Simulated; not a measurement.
# La3Pd2, a composed functional: a self-consistent calculation at fixed positions

Program: an electronic-structure code (development build), plane waves with its own PAW datasets. The cell is a known structure type with other elements put in, at an estimated volume. It was generated, and needn't be a real material.

## Input

Lengths are in Å, energies in eV and positions fractional. Keys for the starting density, mixing and convergence are left out.

```yaml
crystal:
  lattice:
    - [0.0, 3.8454498, 0.0]
    - [3.8454498, 0.0, 0.0]
    - [1.9227249, 1.9227249, -8.63519678]
  atoms:
    - { symbol: La, position: [0.4, 0.4, 0.2] }
    - { symbol: La, position: [0.6, 0.6, 0.8] }
    - { symbol: Pd, position: [0.2, 0.2, 0.6] }
    - { symbol: Pd, position: [0.8, 0.8, 0.4] }
    - { symbol: La, position: [0.0, 0.0, 0.0] }
kpoints:
  mp_grid: { grid: [5, 5, 2], shift: [0.0, 0.0, 0.0] }
magnetization:
  spin_polarized: false
scf:
  occupations: { method: fermi_dirac }
  lower_state_search: "off"
hamiltonian:
  pseudopotentials: { kind: paw }
  xc: { exchange: pbe, correlation: pbe }
basis:
  ecutwfc: 420
```

## Result

- Free energy: -32695.9212 eV per cell, -6539.1842 eV per atom (its zero depends on the PAW datasets)
- Energy extrapolated to zero smearing: -32695.7962 eV per cell
- Valence electrons: 69
- k-points at the start of the run: 18
- Spin: not polarised

Electrons near each atom are the smooth valence density's integral over a sphere (radii in Å: La 1.40, Pd 1.40). The spheres may overlap, only waves up to 11 Å⁻¹ are summed, and the values aren't ionic charges.

| Atom | Electrons |
|---|---|
| La 1 | 8.39 |
| La 2 | 8.39 |
| Pd 3 | 17.06 |
| Pd 4 | 17.06 |
| La 5 | 8.60 |

Long-wave Fourier components of the smooth valence density, as its integral over the cell times exp(-iG·r), in electrons:

| h k l | d, Å | Re | Im |
|---|---|---|---|
| 0 0 1 | 8.635 | -12.1 | 0.00 |
| 0 0 2 | 4.318 | 4.99 | 0.00 |
| 0 1 0 | 3.753 | 4.99 | 0.00 |
| 0 1 1 | 3.753 | 4.99 | 0.00 |
| 1 0 0 | 3.753 | 4.99 | 0.00 |
| 1 0 1 | 3.753 | 4.99 | 0.00 |
| 0 1 -1 | 3.198 | -12.7 | 0.00 |
| 1 0 -1 | 3.198 | -12.7 | 0.00 |
| 0 1 2 | 3.198 | -12.7 | 0.00 |
| 1 0 2 | 3.198 | -12.7 | 0.00 |
| 0 0 3 | 2.878 | 4.93 | 0.00 |
| 1 1 1 | 2.719 | 31.2 | 0.00 |
| 1 -1 0 | 2.719 | 31.2 | 0.00 |
| 1 1 0 | 2.594 | -11.7 | 0.00 |

This state isn't known to be the ground state.
